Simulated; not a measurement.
# Lu2RhAl, PBE0: a self-consistent calculation at fixed positions

Program: an electronic-structure code (development build), plane waves with its own PAW datasets. The cell is a known structure type with other elements put in, then strained and with its atoms displaced. It was generated, and needn't be a real material.

## Input

Lengths are in Å, energies in eV and positions fractional. Keys for the starting density, mixing and convergence are left out.

```yaml
crystal:
  lattice:
    - [-0.02374, 3.488786, 3.362308]
    - [3.339473, 0.004, 3.334568]
    - [3.441781, 3.563355, -0.098308]
  atoms:
    - { symbol: Lu, position: [0.272689, 0.214944, 0.222563] }
    - { symbol: Lu, position: [0.48849, 0.483513, 0.521197] }
    - { symbol: Rh, position: [0.75578, 0.739345, 0.718879], spin: 1.0 }
    - { symbol: Al, position: [0.006061, 0.00575, 0.002562] }
kpoints:
  mp_grid: { grid: [3, 3, 3], shift: [0, 0, 0] }
magnetization:
  spin_polarized: true
scf:
  occupations: { method: fermi_dirac }
hamiltonian:
  pseudopotentials: { kind: paw }
  xc: pbe0
basis:
  ecutwfc: 420
```

## Result

The hybrid ran on the mesh above. Its free energy and density were then corrected to a 5×5×5 mesh, by adding the change that a PBE run showed between the two meshes.

- Free energy: -36403.8221 eV per cell, -9100.9555 eV per atom (its zero depends on the PAW datasets)
- Valence electrons: 70
- k-points at the start of the run: 14
- Spin: collinear, with every site's spin moment under 0.01 μB

Electrons near each atom are the smooth valence density's integral over a sphere (radii in Å: Lu 1.40, Rh 1.40, Al 1.40). The spheres may overlap, only waves up to 11 Å⁻¹ are summed, and the values aren't ionic charges.

| Atom | Electrons |
|---|---|
| Lu 1 | 22.95 |
| Lu 2 | 23.02 |
| Rh 3 | 16.14 |
| Al 4 | 2.05 |

Long-wave Fourier components of the smooth valence density, as its integral over the cell times exp(-iG·r), in electrons:

| h k l | d, Å | Re | Im |
|---|---|---|---|
| 0 0 1 | 4.079 | -17.6 | -3.93 |
| 1 0 0 | 3.965 | -20.8 | -7.88 |
| 1 1 1 | 3.924 | -20.3 | 5.36 |
| 0 1 0 | 3.918 | -14.9 | -8.21 |
| 1 0 1 | 3.523 | -11.1 | -3.70 |
| 0 1 1 | 3.400 | -9.17 | -10.7 |
| 1 1 0 | 3.395 | -11.2 | 1.37 |
| 1 1 2 | 2.474 | 36.8 | 8.40 |
| 0 1 -1 | 2.469 | 38.5 | 3.12 |
| 1 0 -1 | 2.448 | 37.4 | -3.58 |
| 2 1 1 | 2.421 | 37.9 | 4.90 |
| 1 -1 0 | 2.420 | 37.3 | -6.61 |
| 1 2 1 | 2.360 | 35.3 | 11.1 |
| 1 0 2 | 2.143 | -13.4 | 8.97 |

This state isn't known to be the ground state.
